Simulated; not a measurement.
# Au2Cs2Cl6, a composed functional: a self-consistent calculation at fixed positions

Program: an electronic-structure code (development build), plane waves with its own PAW datasets. The cell is strained, with displaced atoms. It was generated, and needn't be a real material.

## Input

Lengths are in Å, energies in eV and positions fractional. Keys for the starting density, mixing and convergence are left out.

```yaml
crystal:
  lattice:
    - [0.027537, 6.740178, -0.011746]
    - [6.839635, 0.027537, -0.01425]
    - [3.443949, 3.3924, -4.929707]
  atoms:
    - { symbol: Au, position: [0.498684, 0.497815, 0.995599] }
    - { symbol: Au, position: [0.994526, 0.012885, 0.993422] }
    - { symbol: Cs, position: [0.739195, 0.237285, 0.516731] }
    - { symbol: Cs, position: [0.279877, 0.786118, 0.473155] }
    - { symbol: Cl, position: [0.236749, 0.228072, 0.991402] }
    - { symbol: Cl, position: [0.250927, 0.767885, 0.990475] }
    - { symbol: Cl, position: [0.757721, 0.753348, 0.006967] }
    - { symbol: Cl, position: [0.759183, 0.238137, 0.983839] }
    - { symbol: Cl, position: [0.710953, 0.727036, 0.552748] }
    - { symbol: Cl, position: [0.275296, 0.268457, 0.453371] }
kpoints:
  mp_grid: { grid: [3, 3, 4], shift: [0.5, 0.0, 0.0] }
magnetization:
  spin_polarized: false
scf:
  occupations: { method: cold, width: 0.1115 }
  lower_state_search: "off"
hamiltonian:
  pseudopotentials: { kind: paw }
  xc: { exchange: slater, correlation: lda }
basis:
  ecutwfc: 420
```

## Result

- Free energy: -43013.4225 eV per cell, -4301.3422 eV per atom (its zero depends on the PAW datasets)
- Energy extrapolated to zero smearing: -43013.4227 eV per cell
- Valence electrons: 98
- k-points at the start of the run: 19
- Spin: not polarised

Electrons near each atom are the smooth valence density's integral over a sphere (radii in Å: Au 1.40, Cs 1.40, Cl 1.28). The spheres may overlap, only waves up to 11 Å⁻¹ are summed, and the values aren't ionic charges.

| Atom | Electrons |
|---|---|
| Au 1 | 18.21 |
| Au 2 | 18.26 |
| Cs 3 | 6.70 |
| Cs 4 | 6.71 |
| Cl 5 | 6.39 |
| Cl 6 | 6.30 |
| Cl 7 | 6.31 |
| Cl 8 | 6.42 |
| Cl 9 | 6.40 |
| Cl 10 | 6.35 |

Long-wave Fourier components of the smooth valence density, as the integral over the cell of the density times exp(-iG·r), in electrons:

| h k l | d, Å | Re | Im |
|---|---|---|---|
| 0 1 1 | 5.626 | 0.47 | -1.10 |
| 0 1 0 | 5.604 | 2.35 | -1.63 |
| 1 0 1 | 5.568 | -0.06 | 0.64 |
| 1 0 0 | 5.551 | -2.88 | 0.41 |
| 0 0 1 | 4.917 | 30.9 | 1.83 |
| 1 1 1 | 4.820 | 30.6 | 1.71 |
| 1 -1 0 | 4.781 | 30.1 | 1.54 |
| 1 1 2 | 3.451 | 25.7 | 0.99 |
| 1 1 0 | 3.433 | 25.2 | -2.77 |
| 1 -1 -1 | 3.429 | 25.7 | 0.42 |
| 1 -1 1 | 3.427 | 25.1 | 1.71 |
| 0 2 1 | 3.420 | 25.2 | -2.94 |
| 2 0 1 | 3.370 | 24.6 | 1.40 |
| 0 1 2 | 2.961 | 4.64 | -0.66 |

This state isn't known to be the ground state.
